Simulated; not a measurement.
# O2Rb2Hg, PBE with spin-orbit coupling: a self-consistent calculation at fixed positions

Program: an electronic-structure code (development build), plane waves with its own PAW datasets. The cell is strained, with displaced atoms. It was generated, and needn't be a real material.

## Input

Lengths are in Å, energies in eV and positions fractional. Keys for the starting density, mixing and convergence are left out.

```yaml
crystal:
  lattice:
    - [0.083858, 4.13661, -0.08353]
    - [4.372966, 0.083858, 0.053403]
    - [2.136671, 2.253732, -7.184116]
  atoms:
    - { symbol: O, position: [0.141141, 0.093005, 0.731599] }
    - { symbol: O, position: [0.859439, 0.900081, 0.249489] }
    - { symbol: Rb, position: [0.363062, 0.351253, 0.302594] }
    - { symbol: Rb, position: [0.6369, 0.665626, 0.683822] }
    - { symbol: Hg, position: [0.987788, 0.006978, 0.013726] }
kpoints:
  mp_grid: { grid: [5, 4, 3], shift: [0.5, 0.0, 0.5] }
magnetization:
  noncollinear: true
  spin_orbit: true
scf:
  occupations: { method: fermi_dirac }
hamiltonian:
  pseudopotentials: { kind: paw_fr }
  xc: pbe
basis:
  ecutwfc: 420
```

## Result

- Free energy: -21523.4890 eV per cell, -4304.6978 eV per atom (its zero depends on the PAW datasets)
- Energy extrapolated to zero smearing: -21523.4890 eV per cell
- Valence electrons: 50
- k-points at the start of the run: 31
- Spin: spinor wavefunctions, with every site's spin moment under 0.01 μB

Electrons near each atom are the smooth valence density's integral over a sphere (radii in Å: O 0.95, Rb 1.40, Hg 1.40). The spheres may overlap, only waves up to 11 Å⁻¹ are summed, and the values aren't ionic charges.

| Atom | Electrons |
|---|---|
| O 1 | 5.55 |
| O 2 | 5.86 |
| Rb 3 | 7.47 |
| Rb 4 | 7.47 |
| Hg 5 | 19.46 |

Long-wave Fourier components of the smooth valence density, as the integral over the cell of the density times exp(-iG·r), in electrons:

| h k l | d, Å | Re | Im |
|---|---|---|---|
| 0 0 1 | 7.163 | 11.9 | -1.71 |
| 0 1 0 | 4.210 | 17.9 | -0.18 |
| 0 1 1 | 4.149 | 14.1 | -1.45 |
| 1 0 1 | 4.014 | 17.6 | 0.10 |
| 1 0 0 | 3.927 | 14.3 | 1.12 |
| 0 0 2 | 3.581 | -3.71 | -4.25 |
| 0 1 -1 | 3.267 | 16.3 | -0.11 |
| 1 0 2 | 3.190 | 15.2 | -1.25 |
| 0 1 2 | 3.182 | 13.2 | -3.65 |
| 1 1 1 | 3.064 | 30.2 | -0.05 |
| 1 0 -1 | 3.063 | 13.1 | 2.13 |
| 1 -1 0 | 2.943 | 28.7 | 1.70 |
| 1 1 2 | 2.829 | 6.45 | -2.02 |
| 1 1 0 | 2.805 | 10.2 | 0.54 |

This state isn't known to be the ground state.
